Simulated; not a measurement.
# La2Au2Ge2, PBE: a self-consistent calculation at fixed positions

Program: an electronic-structure code (development build), plane waves with its own PAW datasets. The cell is strained, with displaced atoms. It was generated, and needn't be a real material.

## Input

Lengths are in Å, energies in eV and positions fractional. Keys for the starting density, mixing and convergence are left out.

```yaml
crystal:
  lattice:
    - [4.40751, -0.004335, 0.001674]
    - [-2.207509, 3.803806, 0.004912]
    - [0.003061, 0.01214, 8.06091]
  atoms:
    - { symbol: La, position: [0.026668, 0.006168, 0.027292] }
    - { symbol: La, position: [0.039335, 0.043403, 0.527368] }
    - { symbol: Au, position: [0.34991, 0.658248, 0.246287] }
    - { symbol: Au, position: [0.648376, 0.253174, 0.757043] }
    - { symbol: Ge, position: [0.324531, 0.639199, 0.809206] }
    - { symbol: Ge, position: [0.59979, 0.308207, 0.267248] }
kpoints:
  mp_grid: { grid: [5, 5, 3], shift: [0.5, 0.5, 0.0] }
magnetization:
  spin_polarized: false
scf:
  occupations: { method: fermi_dirac }
  lower_state_search: "off"
hamiltonian:
  pseudopotentials: { kind: paw }
  xc: pbe
basis:
  ecutwfc: 420
```

## Result

- Free energy: -47392.8074 eV per cell, -7898.8012 eV per atom (its zero depends on the PAW datasets)
- Energy extrapolated to zero smearing: -47392.7748 eV per cell
- Valence electrons: 88
- k-points at the start of the run: 38
- Spin: not polarised

Electrons near each atom are the smooth valence density's integral over a sphere (radii in Å: La 1.40, Au 1.40, Ge 1.40). The spheres may overlap, only waves up to 11 Å⁻¹ are summed, and the values aren't ionic charges.

| Atom | Electrons |
|---|---|
| La 1 | 8.30 |
| La 2 | 8.21 |
| Au 3 | 18.10 |
| Au 4 | 18.06 |
| Ge 5 | 13.21 |
| Ge 6 | 13.32 |

Long-wave Fourier components of the smooth valence density, as the integral over the cell of the density times exp(-iG·r), in electrons:

| h k l | d, Å | Re | Im |
|---|---|---|---|
| 0 0 1 | 8.061 | 4.59 | -0.84 |
| 0 0 2 | 4.030 | -36.5 | 6.52 |
| 1 -1 0 | 3.816 | -12.0 | 3.37 |
| 1 0 0 | 3.810 | -19.3 | -5.79 |
| 0 1 0 | 3.802 | -7.80 | -5.89 |
| 1 -1 -1 | 3.450 | -2.79 | 10.6 |
| 1 -1 1 | 3.448 | -0.77 | -2.97 |
| 1 0 1 | 3.447 | -7.38 | 0.39 |
| 0 1 1 | 3.442 | 4.96 | 9.14 |
| 1 0 -1 | 3.442 | 4.97 | -7.42 |
| 0 1 -1 | 3.434 | -9.00 | 0.51 |
| 1 -1 -2 | 2.772 | 26.8 | 4.47 |
| 1 0 2 | 2.772 | 32.3 | -7.42 |
| 1 -1 2 | 2.770 | 20.9 | -7.27 |

This state isn't known to be the ground state.
